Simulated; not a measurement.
# Cs2Y2Cd2Se6, PBE: a self-consistent calculation at fixed positions

Program: an electronic-structure code (development build), plane waves with its own PAW datasets. The cell matches entry 4313788 of the Crystallography Open Database, at 0.986 times its volume per atom.

## Input

Lengths are in Å, energies in eV and positions fractional. Keys for the starting density, mixing and convergence are left out.

```yaml
crystal:
  lattice:
    - [4.219197, 0.0, 0.0]
    - [2.109598, -7.873292, 0.0]
    - [0.0, 0.0, -11.013252]
  atoms:
    - { symbol: Cs, position: [0.74239, 0.51522, 0.75] }
    - { symbol: Cs, position: [0.25761, 0.48478, 0.25] }
    - { symbol: "Y", position: [0.0, 0.0, 0.0] }
    - { symbol: "Y", position: [0.0, 0.0, 0.5] }
    - { symbol: Cd, position: [0.45766, 0.08468, 0.75] }
    - { symbol: Cd, position: [0.54234, 0.91532, 0.25] }
    - { symbol: Se, position: [0.37962, 0.24076, 0.95493] }
    - { symbol: Se, position: [0.62038, 0.75924, 0.45493] }
    - { symbol: Se, position: [0.62038, 0.75924, 0.04507] }
    - { symbol: Se, position: [0.37962, 0.24076, 0.54507] }
    - { symbol: Se, position: [0.05921, 0.88158, 0.75] }
    - { symbol: Se, position: [0.94079, 0.11842, 0.25] }
kpoints:
  mp_grid: { grid: [5, 3, 2], shift: [0.0, 0.0, 0.5] }
magnetization:
  spin_polarized: false
scf:
  occupations: { method: fermi_dirac }
  lower_state_search: "off"
hamiltonian:
  pseudopotentials: { kind: paw }
  xc: pbe
basis:
  ecutwfc: 420
```

## Result

- Free energy: -68378.6714 eV per cell, -5698.2226 eV per atom (its zero depends on the PAW datasets)
- Energy extrapolated to zero smearing: -68378.6714 eV per cell
- Valence electrons: 176
- k-points at the start of the run: 8
- Spin: not polarised

Electrons near each atom are the smooth valence density's integral over a sphere (radii in Å: Cs 1.40, Y 1.40, Cd 1.40, Se 1.40). The spheres may overlap, only waves up to 11 Å⁻¹ are summed, and the values aren't ionic charges.

| Atom | Electrons |
|---|---|
| Cs 1 | 6.71 |
| Cs 2 | 6.71 |
| Y 3 | 8.79 |
| Y 4 | 8.79 |
| Cd 5 | 18.90 |
| Cd 6 | 18.90 |
| Se 7 | 15.09 |
| Se 8 | 15.09 |
| Se 9 | 15.09 |
| Se 10 | 15.09 |
| Se 11 | 15.13 |
| Se 12 | 15.13 |

Long-wave Fourier components of the smooth valence density, as its integral over the cell times exp(-iG·r), in electrons:

| h k l | d, Å | Re | Im |
|---|---|---|---|
| 0 1 0 | 7.873 | 62.0 | 0.00 |
| 0 1 1 | 6.405 | 13.6 | 0.00 |
| 0 1 -1 | 6.405 | -13.6 | 0.00 |
| 0 0 2 | 5.507 | -10.9 | 0.00 |
| 0 1 2 | 4.513 | -19.9 | 0.00 |
| 0 1 -2 | 4.513 | -19.9 | 0.00 |
| 1 0 0 | 4.075 | -30.7 | 0.00 |
| 1 1 0 | 4.075 | -30.7 | 0.00 |
| 0 2 0 | 3.937 | -10.7 | 0.00 |
| 1 0 1 | 3.822 | 18.0 | 0.00 |
| 1 0 -1 | 3.822 | -18.0 | 0.00 |
| 1 1 1 | 3.822 | -18.0 | 0.00 |
| 1 1 -1 | 3.822 | 18.0 | 0.00 |
| 0 2 1 | 3.707 | 5.08 | 0.00 |

This state isn't known to be the ground state.
